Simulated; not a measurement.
# Ba2Br2F2, LC-ωPBE: a self-consistent calculation at fixed positions

Program: an electronic-structure code (development build), plane waves with its own PAW datasets. The cell is strained, with displaced atoms. It was generated, and needn't be a real material.

## Input

Lengths are in Å, energies in eV and positions fractional. Keys for the starting density, mixing and convergence are left out.

```yaml
crystal:
  lattice:
    - [4.334357, -0.120809, 0.091426]
    - [-0.120809, 4.597253, 0.047699]
    - [0.150909, 0.078733, 7.43723]
  atoms:
    - { symbol: Ba, position: [0.292757, 0.240276, 0.206782] }
    - { symbol: Ba, position: [0.788831, 0.680811, 0.809548] }
    - { symbol: Br, position: [0.262321, 0.240639, 0.667515] }
    - { symbol: Br, position: [0.753469, 0.725495, 0.31873] }
    - { symbol: F, position: [0.727995, 0.262065, 0.015284] }
    - { symbol: F, position: [0.245551, 0.713493, 0.993207] }
kpoints:
  mp_grid: { grid: [3, 2, 2], shift: [0, 0, 0] }
magnetization:
  spin_polarized: false
scf:
  occupations: { method: fermi_dirac }
hamiltonian:
  pseudopotentials: { kind: paw }
  xc: lc_wpbe
basis:
  ecutwfc: 420
```

## Result

The hybrid ran on the mesh above. Its free energy and density were then corrected to a 4×4×3 mesh, by adding the change that a PBE run showed between the two meshes.

- Free energy: -19094.9509 eV per cell, -3182.4918 eV per atom (its zero depends on the PAW datasets)
- Valence electrons: 48
- k-points at the start of the run: 8
- Spin: not polarised

Electrons near each atom are the smooth valence density's integral over a sphere (radii in Å: Ba 1.40, Br 1.40, F 0.96). The spheres may overlap, only waves up to 11 Å⁻¹ are summed, and the values aren't ionic charges.

| Atom | Electrons |
|---|---|
| Ba 1 | 7.37 |
| Ba 2 | 7.37 |
| Br 3 | 6.19 |
| Br 4 | 6.20 |
| F 5 | 6.76 |
| F 6 | 6.74 |

Long-wave Fourier components of the smooth valence density, as its integral over the cell times exp(-iG·r), in electrons:

| h k l | d, Å | Re | Im |
|---|---|---|---|
| 0 0 1 | 7.431 | 13.1 | -0.87 |
| 0 1 0 | 4.591 | -4.59 | -0.72 |
| 1 0 0 | 4.327 | -1.10 | -0.03 |
| 0 1 1 | 3.946 | -4.89 | -0.93 |
| 0 1 -1 | 3.867 | -0.01 | 2.03 |
| 1 0 1 | 3.810 | -1.24 | 2.78 |
| 0 0 2 | 3.716 | -0.17 | -0.26 |
| 1 0 -1 | 3.672 | 0.23 | -1.34 |
| 1 -1 0 | 3.239 | 2.08 | -4.81 |
| 1 1 0 | 3.066 | -2.01 | 1.48 |
| 1 -1 1 | 2.986 | -11.0 | -1.20 |
| 1 -1 -1 | 2.952 | -12.2 | -0.30 |
| 0 1 2 | 2.921 | -10.3 | -1.32 |
| 1 1 1 | 2.881 | 11.9 | 1.69 |

This state isn't known to be the ground state.
